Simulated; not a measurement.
# CuZr2Sb3, PBE: a self-consistent calculation at fixed positions

Program: an electronic-structure code (development build), plane waves with its own PAW datasets. The cell is strained, with displaced atoms. It was generated, and needn't be a real material.

## Input

Lengths are in Å, energies in eV and positions fractional. Keys for the starting density, mixing and convergence are left out.

```yaml
crystal:
  lattice:
    - [4.000916, -0.008008, 0.025092]
    - [-0.008008, 4.012002, 0.018125]
    - [0.055383, 0.040006, 9.002707]
  atoms:
    - { symbol: Cu, position: [0.020814, 0.033482, 0.030783] }
    - { symbol: Zr, position: [0.925955, 0.460273, 0.792489] }
    - { symbol: Zr, position: [0.511961, 0.040307, 0.295218] }
    - { symbol: Sb, position: [0.497066, 0.439923, 0.020733] }
    - { symbol: Sb, position: [0.055254, 0.561824, 0.390185] }
    - { symbol: Sb, position: [0.456818, 0.924598, 0.647629] }
kpoints:
  mp_grid: { grid: [5, 5, 2], shift: [0.5, 0.0, 0.0] }
magnetization:
  spin_polarized: false
scf:
  occupations: { method: fermi_dirac }
  lower_state_search: "off"
hamiltonian:
  pseudopotentials: { kind: paw }
  xc: pbe
basis:
  ecutwfc: 420
```

## Result

- Free energy: -34447.8620 eV per cell, -5741.3103 eV per atom (its zero depends on the PAW datasets)
- Energy extrapolated to zero smearing: -34447.8002 eV per cell
- Valence electrons: 88
- k-points at the start of the run: 26
- Spin: not polarised

Electrons near each atom are the smooth valence density's integral over a sphere (radii in Å: Cu 1.40, Zr 1.40, Sb 1.40). The spheres may overlap, only waves up to 11 Å⁻¹ are summed, and the values aren't ionic charges.

| Atom | Electrons |
|---|---|
| Cu 1 | 18.49 |
| Zr 2 | 9.99 |
| Zr 3 | 9.96 |
| Sb 4 | 13.33 |
| Sb 5 | 13.20 |
| Sb 6 | 13.11 |

Long-wave Fourier components of the smooth valence density, as its integral over the cell times exp(-iG·r), in electrons:

| h k l | d, Å | Re | Im |
|---|---|---|---|
| 0 0 1 | 9.002 | 12.5 | -3.00 |
| 0 0 2 | 4.501 | 11.2 | -0.14 |
| 0 1 0 | 4.012 | 5.33 | -2.19 |
| 1 0 0 | 4.001 | 4.10 | -4.87 |
| 0 1 1 | 3.677 | 1.17 | -14.5 |
| 1 0 1 | 3.673 | 4.23 | 0.18 |
| 0 1 -1 | 3.652 | 6.07 | -11.1 |
| 1 0 -1 | 3.639 | 10.4 | 5.60 |
| 1 0 2 | 3.009 | 7.53 | 8.41 |
| 0 1 2 | 3.008 | 1.62 | -22.8 |
| 0 0 3 | 3.001 | 33.2 | -16.2 |
| 0 1 -2 | 2.982 | 1.50 | 14.6 |
| 1 0 -2 | 2.972 | 10.8 | -17.0 |
| 1 -1 0 | 2.839 | -5.33 | -2.70 |

This state isn't known to be the ground state.
